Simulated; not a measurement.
# Na, a composed functional: a self-consistent calculation at fixed positions

Program: an electronic-structure code (development build), plane waves with its own PAW datasets. The system is an isolated atom, molecule or cluster in a periodic box.

## Input

Lengths are in Å, energies in eV and positions fractional. Keys for the starting density, mixing and convergence are left out.

```yaml
crystal:
  lattice:
    - [10.775961, 0.0, 0.0]
    - [0.0, 10.218688, 0.0]
    - [0.0, 0.0, 10.692204]
  atoms:
    - { symbol: Na, position: [0.5, 0.5, 0.5], spin: 1.0 }
kpoints:
  mp_grid: { grid: [1, 1, 1], shift: [0.0, 0.0, 0.0] }
magnetization:
  spin_polarized: true
scf:
  occupations: { method: gaussian, width: 0.0242 }
hamiltonian:
  pseudopotentials: { kind: paw }
  xc:
    exchange: { pbe: { weight: 1.0, kappa: 0.874, mu: 0.277 } }
    correlation: pbesol
basis:
  ecutwfc: 420
```

## Result

- Free energy: -1494.4401 eV per cell, -1494.4401 eV per atom (its zero depends on the PAW datasets)
- Energy extrapolated to zero smearing: -1494.4401 eV per cell
- Valence electrons: 9
- k-points at the start of the run: 1
- Spin: collinear
- Total spin moment of the cell: about 1.0 μB

Electrons near each atom are the smooth valence density's integral over a sphere (radii in Å: Na 1.40). The spheres may overlap, only waves up to 11 Å⁻¹ are summed, and the values aren't ionic charges. The spin moments are the program's own, from other spheres that don't overlap.

| Atom | Electrons | Spin moment, μB |
|---|---|---|
| Na 1 | 8.17 | 0.98 |

Long-wave Fourier components of the smooth valence density, as its integral over the cell times exp(-iG·r), in electrons:

| h k l | d, Å | Re | Im |
|---|---|---|---|
| 1 0 0 | 10.776 | -8.62 | 0.00 |
| 0 0 1 | 10.692 | -8.61 | 0.00 |
| 0 1 0 | 10.219 | -8.58 | 0.00 |
| 1 0 1 | 7.590 | 8.32 | 0.00 |
| 1 0 -1 | 7.590 | 8.32 | 0.00 |
| 1 1 0 | 7.415 | 8.29 | 0.00 |
| 1 -1 0 | 7.415 | 8.29 | 0.00 |
| 0 1 1 | 7.387 | 8.28 | 0.00 |
| 0 1 -1 | 7.387 | 8.28 | 0.00 |
| 1 1 1 | 6.093 | -8.04 | 0.00 |
| 1 1 -1 | 6.093 | -8.04 | 0.00 |
| 1 -1 1 | 6.093 | -8.04 | 0.00 |
| 1 -1 -1 | 6.093 | -8.04 | 0.00 |
| 2 0 0 | 5.388 | 7.86 | 0.00 |

This state isn't known to be the ground state.
